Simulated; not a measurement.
# BaMoP2O8C, r2SCAN: a self-consistent calculation at fixed positions

Program: an electronic-structure code (development build), plane waves with its own PAW datasets. The cell is a crystal's, with a point defect. It was generated, and needn't be a real material.

## Input

Lengths are in Å, energies in eV and positions fractional. Keys for the starting density, mixing and convergence are left out.

```yaml
crystal:
  lattice:
    - [4.123437, 2.743196, 0.059799]
    - [4.11532, -2.730563, 0.05388]
    - [0.545406, -0.007738, -8.015071]
  atoms:
    - { symbol: Ba, position: [0.014785, 0.023331, 0.984376] }
    - { symbol: Mo, position: [0.015231, 0.958503, 0.518687] }
    - { symbol: P, position: [0.616077, 0.614862, 0.69376] }
    - { symbol: P, position: [0.353783, 0.36971, 0.268286] }
    - { symbol: O, position: [0.306125, 0.785073, 0.699282] }
    - { symbol: O, position: [0.285717, 0.686173, 0.310146] }
    - { symbol: O, position: [0.677793, 0.267274, 0.309521] }
    - { symbol: O, position: [0.759171, 0.303243, 0.678339] }
    - { symbol: O, position: [0.760176, 0.731928, 0.562872] }
    - { symbol: O, position: [0.244685, 0.213753, 0.419154] }
    - { symbol: O, position: [0.724735, 0.642443, 0.904857] }
    - { symbol: O, position: [0.296419, 0.340301, 0.09764] }
    - { symbol: C, position: [0.231813, 0.349714, 0.68516] }
kpoints:
  mp_grid: { grid: [4, 4, 3], shift: [0.0, 0.5, 0.5] }
magnetization:
  spin_polarized: false
scf:
  occupations: { method: fermi_dirac, width: 0.0113 }
  lower_state_search: "off"
hamiltonian:
  pseudopotentials: { kind: paw }
  xc: r2scan
basis:
  ecutwfc: 500
```

## Result

- Free energy: -17246.7911 eV per cell, -1326.6762 eV per atom (its zero depends on the PAW datasets)
- Energy extrapolated to zero smearing: -17246.7888 eV per cell
- Valence electrons: 86
- k-points at the start of the run: 24
- Spin: not polarised

Electrons near each atom are the smooth valence density's integral over a sphere (radii in Å: Ba 1.40, Mo 1.40, P 1.39, O 0.95, C 1.06). The spheres may overlap, only waves up to 11 Å⁻¹ are summed, and the values aren't ionic charges.

| Atom | Electrons |
|---|---|
| Ba 1 | 7.30 |
| Mo 2 | 12.48 |
| P 3 | 10.31 |
| P 4 | 10.22 |
| O 5 | 6.08 |
| O 6 | 5.91 |
| O 7 | 5.89 |
| O 8 | 6.04 |
| O 9 | 6.03 |
| O 10 | 5.83 |
| O 11 | 5.61 |
| O 12 | 5.99 |
| C 13 | 2.97 |

Long-wave Fourier components of the smooth valence density, as its integral over the cell times exp(-iG·r), in electrons:

| h k l | d, Å | Re | Im |
|---|---|---|---|
| 0 0 1 | 8.022 | -16.9 | 4.53 |
| 1 0 0 | 4.564 | 5.55 | -4.70 |
| 0 1 0 | 4.551 | 0.84 | -1.31 |
| 1 1 0 | 4.114 | 14.1 | -2.01 |
| 1 0 1 | 4.016 | -15.7 | 4.47 |
| 0 1 1 | 4.013 | -18.1 | -1.60 |
| 0 0 2 | 4.011 | 3.23 | -3.48 |
| 1 0 -1 | 3.920 | 6.97 | -3.36 |
| 0 1 -1 | 3.905 | 4.61 | -3.51 |
| 1 1 1 | 3.744 | 6.53 | -1.09 |
| 1 1 -1 | 3.583 | -20.1 | 0.11 |
| 0 1 2 | 3.057 | 13.1 | 3.60 |
| 1 0 2 | 3.056 | 14.6 | 1.01 |
| 1 0 -2 | 2.971 | 15.7 | 4.18 |

This state isn't known to be the ground state.
